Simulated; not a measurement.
# Sn2S2Ni3, r2SCAN: a self-consistent calculation at fixed positions

Program: an electronic-structure code (development build), plane waves with its own PAW datasets. The cell matches entry 1539799 of the Crystallography Open Database, at 1.006 times its volume per atom.

## Input

Lengths are in Å, energies in eV and positions fractional. Keys for the starting density, mixing and convergence are left out.

```yaml
crystal:
  lattice:
    - [2.737891, 1.580721, 4.408155]
    - [-2.737891, 1.580721, 4.408155]
    - [0.0, -3.161442, 4.408155]
  atoms:
    - { symbol: Sn, position: [0.5, 0.5, 0.5] }
    - { symbol: S, position: [0.2178, 0.2178, 0.2178] }
    - { symbol: S, position: [0.7822, 0.7822, 0.7822] }
    - { symbol: Ni, position: [0.5, 0.5, 0.0] }
    - { symbol: Ni, position: [0.0, 0.5, 0.5] }
    - { symbol: Ni, position: [0.5, 0.0, 0.5] }
    - { symbol: Sn, position: [0.0, 0.0, 0.0] }
kpoints:
  mp_grid: { grid: [4, 4, 4], shift: [0.0, 0.0, 0.0] }
magnetization:
  spin_polarized: false
scf:
  occupations: { method: fermi_dirac, width: 0.0597 }
  lower_state_search: "off"
hamiltonian:
  pseudopotentials: { kind: paw }
  xc: r2scan
basis:
  ecutwfc: 500
```

## Result

- Free energy: -31427.4501 eV per cell, -4489.6357 eV per atom (its zero depends on the PAW datasets)
- Energy extrapolated to zero smearing: -31427.4221 eV per cell
- Valence electrons: 94
- k-points at the start of the run: 13
- Spin: not polarised

Electrons near each atom are the smooth valence density's integral over a sphere (radii in Å: Sn 1.40, S 1.32, Ni 1.38). The spheres may overlap, only waves up to 11 Å⁻¹ are summed, and the values aren't ionic charges.

| Atom | Electrons |
|---|---|
| Sn 1 | 12.21 |
| S 2 | 5.53 |
| S 3 | 5.53 |
| Ni 4 | 18.03 |
| Ni 5 | 18.03 |
| Ni 6 | 18.03 |
| Sn 7 | 12.23 |

Long-wave Fourier components of the smooth valence density, as its integral over the cell times exp(-iG·r), in electrons:

| h k l | d, Å | Re | Im |
|---|---|---|---|
| 1 0 0 | 4.464 | -14.1 | 0.00 |
| 0 1 0 | 4.464 | -14.1 | 0.00 |
| 0 0 1 | 4.464 | -14.1 | 0.00 |
| 1 1 1 | 4.408 | 42.4 | 0.00 |
| 0 1 1 | 3.854 | -2.23 | 0.00 |
| 1 0 1 | 3.854 | -2.23 | 0.00 |
| 1 1 0 | 3.854 | -2.23 | 0.00 |
| 1 -1 0 | 2.738 | 6.23 | 0.00 |
| 0 1 -1 | 2.738 | 6.23 | 0.00 |
| 1 0 -1 | 2.738 | 6.23 | 0.00 |
| 2 1 1 | 2.712 | 4.79 | 0.00 |
| 1 1 2 | 2.712 | 4.79 | 0.00 |
| 1 2 1 | 2.712 | 4.79 | 0.00 |
| 1 1 -1 | 2.334 | 35.9 | 0.00 |

This state isn't known to be the ground state.
